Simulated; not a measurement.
# Nd4Co8, PBE: a self-consistent calculation at fixed positions

Program: an electronic-structure code (development build), plane waves with its own PAW datasets. The cell matches entry 1524420 of the Crystallography Open Database, at 0.976 times its volume per atom.

## Input

Lengths are in Å, energies in eV and positions fractional. Keys for the starting density, mixing and convergence are left out.

```yaml
crystal:
  lattice:
    - [3.62079309, 7.24158619, 3.62079309]
    - [3.62079309, 0.0, 3.62079309]
    - [-3.62079309, 0.0, 3.62079309]
  atoms:
    - { symbol: Nd, position: [0.0, 0.0, 0.0], spin: 3.0 }
    - { symbol: Nd, position: [0.5, 0.0, 0.5], spin: 3.0 }
    - { symbol: Nd, position: [0.25, 0.25, 0.0], spin: 3.0 }
    - { symbol: Nd, position: [0.75, 0.25, 0.5], spin: 3.0 }
    - { symbol: Co, position: [0.125, 0.625, 0.5], spin: 3.0 }
    - { symbol: Co, position: [0.625, 0.625, 0.0], spin: 3.0 }
    - { symbol: Co, position: [0.375, 0.625, 0.75], spin: 3.0 }
    - { symbol: Co, position: [0.875, 0.625, 0.25], spin: 3.0 }
    - { symbol: Co, position: [0.375, 0.625, 0.25], spin: 3.0 }
    - { symbol: Co, position: [0.875, 0.625, 0.75], spin: 3.0 }
    - { symbol: Co, position: [0.125, 0.125, 0.5], spin: 3.0 }
    - { symbol: Co, position: [0.625, 0.125, 0.0], spin: 3.0 }
kpoints:
  mp_grid: { grid: [3, 4, 4], shift: [0.0, 0.5, 0.0] }
magnetization:
  spin_polarized: true
scf:
  occupations: { method: methfessel_paxton, width: 0.1298 }
hamiltonian:
  pseudopotentials: { kind: paw }
  xc: pbe
basis:
  ecutwfc: 420
```

## Result

- Free energy: -70334.5242 eV per cell, -5861.2103 eV per atom (its zero depends on the PAW datasets)
- Energy extrapolated to zero smearing: -70334.5267 eV per cell
- Valence electrons: 192
- k-points at the start of the run: 24 (the crystal's symmetry wasn't imposed)
- Spin: collinear
- Total spin moment of the cell: about 5.4 μB

Electrons near each atom are the smooth valence density's integral over a sphere (radii in Å: Nd 1.40, Co 1.39). The spheres may overlap, only waves up to 11 Å⁻¹ are summed, and the values aren't ionic charges. The spin moments are the program's own, from other spheres that don't overlap.

| Atom | Electrons | Spin moment, μB |
|---|---|---|
| Nd 1 | 11.84 | 3.34 |
| Nd 2 | 11.84 | 3.34 |
| Nd 3 | 11.84 | 3.34 |
| Nd 4 | 11.84 | 3.34 |
| Co 5 | 16.76 | -1.23 |
| Co 6 | 16.76 | -1.23 |
| Co 7 | 16.76 | -1.24 |
| Co 8 | 16.76 | -1.24 |
| Co 9 | 16.76 | -1.24 |
| Co 10 | 16.76 | -1.24 |
| Co 11 | 16.76 | -1.23 |
| Co 12 | 16.76 | -1.23 |

Long-wave Fourier components of the smooth valence density, as its integral over the cell times exp(-iG·r), in electrons:

| h k l | d, Å | Re | Im |
|---|---|---|---|
| 0 1 0 | 4.181 | -22.4 | 22.4 |
| 1 0 1 | 4.181 | -22.4 | 22.4 |
| 1 0 -1 | 4.181 | -22.4 | 22.4 |
| 2 1 0 | 4.181 | -22.4 | -22.4 |
| 1 -1 1 | 2.560 | 20.8 | 0.00 |
| 1 -1 -1 | 2.560 | 20.8 | 0.00 |
| 3 1 1 | 2.560 | 20.8 | 0.00 |
| 3 1 -1 | 2.560 | 20.8 | 0.00 |
| 0 0 2 | 2.560 | 20.8 | 0.00 |
| 2 2 0 | 2.560 | 20.8 | 0.00 |
| 2 -1 0 | 2.183 | 36.7 | -36.7 |
| 3 0 1 | 2.183 | 36.7 | 36.7 |
| 3 0 -1 | 2.183 | 36.7 | 36.7 |
| 4 1 0 | 2.183 | 36.7 | -36.7 |

This state isn't known to be the ground state. An open f shell has many self-consistent states, and a run often ends in a higher one.
